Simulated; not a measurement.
# Ga2Se4Cd, r2SCAN: a self-consistent calculation at fixed positions

Program: an electronic-structure code (development build), plane waves with its own PAW datasets. The cell is strained, with displaced atoms. It was generated, and needn't be a real material.

## Input

Lengths are in Å, energies in eV and positions fractional. Keys for the starting density, mixing and convergence are left out.

```yaml
crystal:
  lattice:
    - [-0.038902, 5.239901, 0.011177]
    - [5.157527, -0.038902, -0.062661]
    - [2.619925, 2.589689, -5.138325]
  atoms:
    - { symbol: Ga, position: [0.710268, 0.218387, 0.512979] }
    - { symbol: Se, position: [0.364632, 0.42606, 0.693337] }
    - { symbol: Se, position: [0.5405, 0.076064, 0.302903] }
    - { symbol: Se, position: [0.951416, 0.854523, 0.726046] }
    - { symbol: Se, position: [0.139906, 0.644607, 0.30058] }
    - { symbol: Ga, position: [0.467604, 0.485986, 0.014133] }
    - { symbol: Cd, position: [0.007359, 0.012095, 0.014157] }
kpoints:
  mp_grid: { grid: [4, 4, 4], shift: [0.5, 0.0, 0.5] }
magnetization:
  spin_polarized: false
scf:
  occupations: { method: fermi_dirac }
  lower_state_search: "off"
hamiltonian:
  pseudopotentials: { kind: paw }
  xc: r2scan
basis:
  ecutwfc: 500
```

## Result

- Free energy: -37762.7572 eV per cell, -5394.6796 eV per atom (its zero depends on the PAW datasets)
- Energy extrapolated to zero smearing: -37762.7571 eV per cell
- Valence electrons: 110
- k-points at the start of the run: 32
- Spin: not polarised

Electrons near each atom are the smooth valence density's integral over a sphere (radii in Å: Ga 1.40, Se 1.40, Cd 1.40). The spheres may overlap, only waves up to 11 Å⁻¹ are summed, and the values aren't ionic charges.

| Atom | Electrons |
|---|---|
| Ga 1 | 12.36 |
| Se 2 | 15.38 |
| Se 3 | 15.41 |
| Se 4 | 15.23 |
| Se 5 | 15.27 |
| Ga 6 | 12.22 |
| Cd 7 | 19.27 |

Long-wave Fourier components of the smooth valence density, as the integral over the cell of the density times exp(-iG·r), in electrons:

| h k l | d, Å | Re | Im |
|---|---|---|---|
| 0 0 1 | 5.111 | 1.36 | -1.16 |
| 1 0 0 | 4.670 | 2.88 | -5.42 |
| 1 0 1 | 4.655 | 9.04 | -0.60 |
| 0 1 1 | 4.649 | 5.30 | 0.72 |
| 0 1 0 | 4.560 | 7.68 | -3.76 |
| 1 -1 0 | 3.703 | 12.3 | -4.40 |
| 1 1 1 | 3.648 | 12.3 | -3.83 |
| 1 -1 -1 | 3.027 | 33.7 | -34.1 |
| 1 1 2 | 2.989 | 28.4 | -39.1 |
| 1 -1 1 | 2.970 | 33.1 | 38.2 |
| 1 1 0 | 2.950 | 30.6 | 43.3 |
| 0 1 2 | 2.875 | 0.51 | -12.3 |
| 1 0 -1 | 2.862 | 10.5 | -13.0 |
| 1 0 2 | 2.851 | 0.36 | 12.3 |

This state isn't known to be the ground state.
